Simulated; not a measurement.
# Sb4Na4Ti4O2, PBE +U: a self-consistent calculation at fixed positions

Program: an electronic-structure code (development build), plane waves with its own PAW datasets. The cell matches entry 1521710 of the Crystallography Open Database, at 0.982 times its volume per atom.

## Input

Lengths are in Å, energies in eV and positions fractional. Keys for the starting density, mixing and convergence are left out.

```yaml
crystal:
  lattice:
    - [0.0, 0.0, 16.4621198]
    - [4.12857265, 0.0, 0.0]
    - [0.0, 4.12857265, 0.0]
  atoms:
    - { symbol: Sb, position: [0.12149, 0.0, 0.0] }
    - { symbol: Sb, position: [0.62149, 0.5, 0.5] }
    - { symbol: Sb, position: [0.37851, 0.5, 0.5] }
    - { symbol: Sb, position: [0.87851, 0.0, 0.0] }
    - { symbol: Na, position: [0.3188, 0.0, 0.0] }
    - { symbol: Na, position: [0.8188, 0.5, 0.5] }
    - { symbol: Na, position: [0.1812, 0.5, 0.5] }
    - { symbol: Na, position: [0.6812, 0.0, 0.0] }
    - { symbol: Ti, position: [0.0, 0.0, 0.5] }
    - { symbol: Ti, position: [0.5, 0.5, 0.0] }
    - { symbol: Ti, position: [0.0, 0.5, 0.0] }
    - { symbol: Ti, position: [0.5, 0.0, 0.5] }
    - { symbol: O, position: [0.0, 0.5, 0.5] }
    - { symbol: O, position: [0.5, 0.0, 0.0] }
kpoints:
  mp_grid: { grid: [2, 4, 4], shift: [0.5, 0.5, 0.5] }
magnetization:
  spin_polarized: true
scf:
  occupations: { method: fermi_dirac }
hamiltonian:
  pseudopotentials: { kind: paw }
  xc: pbe
  hubbard:
    projectors: all-electron-ortho-atomic
    sites: [{ species: Ti, l: d, u: 5.51, j: 0.56 }]
basis:
  ecutwfc: 420
```

## Result

- Free energy: -43011.9147 eV per cell, -3072.2796 eV per atom (its zero depends on the PAW datasets)
- Energy extrapolated to zero smearing: -43011.8761 eV per cell
- Valence electrons: 156
- k-points at the start of the run: 16 (the crystal's symmetry wasn't imposed)
- Spin: collinear
- Total spin moment of the cell: about 4.1 μB

Electrons near each atom are the smooth valence density's integral over a sphere (radii in Å: Sb 1.40, Na 1.40, Ti 1.40, O 0.95). The spheres may overlap, only waves up to 11 Å⁻¹ are summed, and the values aren't ionic charges. The spin moments are the program's own, from other spheres that don't overlap.

| Atom | Electrons | Spin moment, μB |
|---|---|---|
| Sb 1 | 13.34 | -0.10 |
| Sb 2 | 13.34 | -0.10 |
| Sb 3 | 13.34 | -0.10 |
| Sb 4 | 13.34 | -0.10 |
| Na 5 | 8.31 | -0.01 |
| Na 6 | 8.31 | -0.01 |
| Na 7 | 8.31 | -0.01 |
| Na 8 | 8.31 | -0.01 |
| Ti 9 | 11.04 | 0.81 |
| Ti 10 | 11.04 | 0.81 |
| Ti 11 | 11.04 | 0.81 |
| Ti 12 | 11.04 | 0.81 |
| O 13 | 5.78 | -0.06 |
| O 14 | 5.78 | -0.06 |

Long-wave Fourier components of the smooth valence density, as its integral over the cell times exp(-iG·r), in electrons:

| h k l | d, Å | Re | Im |
|---|---|---|---|
| 2 0 0 | 8.231 | 36.1 | 0.00 |
| 4 0 0 | 4.115 | -3.51 | 0.00 |
| 1 0 1 | 4.005 | 9.35 | 0.00 |
| 1 0 -1 | 4.005 | 9.35 | 0.00 |
| 1 1 0 | 4.005 | 9.35 | 0.00 |
| 1 -1 0 | 4.005 | 9.35 | 0.00 |
| 3 0 1 | 3.299 | -8.12 | 0.00 |
| 3 0 -1 | 3.299 | -8.12 | 0.00 |
| 3 1 0 | 3.299 | -8.12 | 0.00 |
| 3 -1 0 | 3.299 | -8.12 | 0.00 |
| 0 1 1 | 2.919 | 41.6 | 0.00 |
| 0 1 -1 | 2.919 | 41.6 | 0.00 |
| 2 1 1 | 2.751 | -33.7 | 0.00 |
| 2 1 -1 | 2.751 | -33.7 | 0.00 |

This state isn't known to be the ground state.
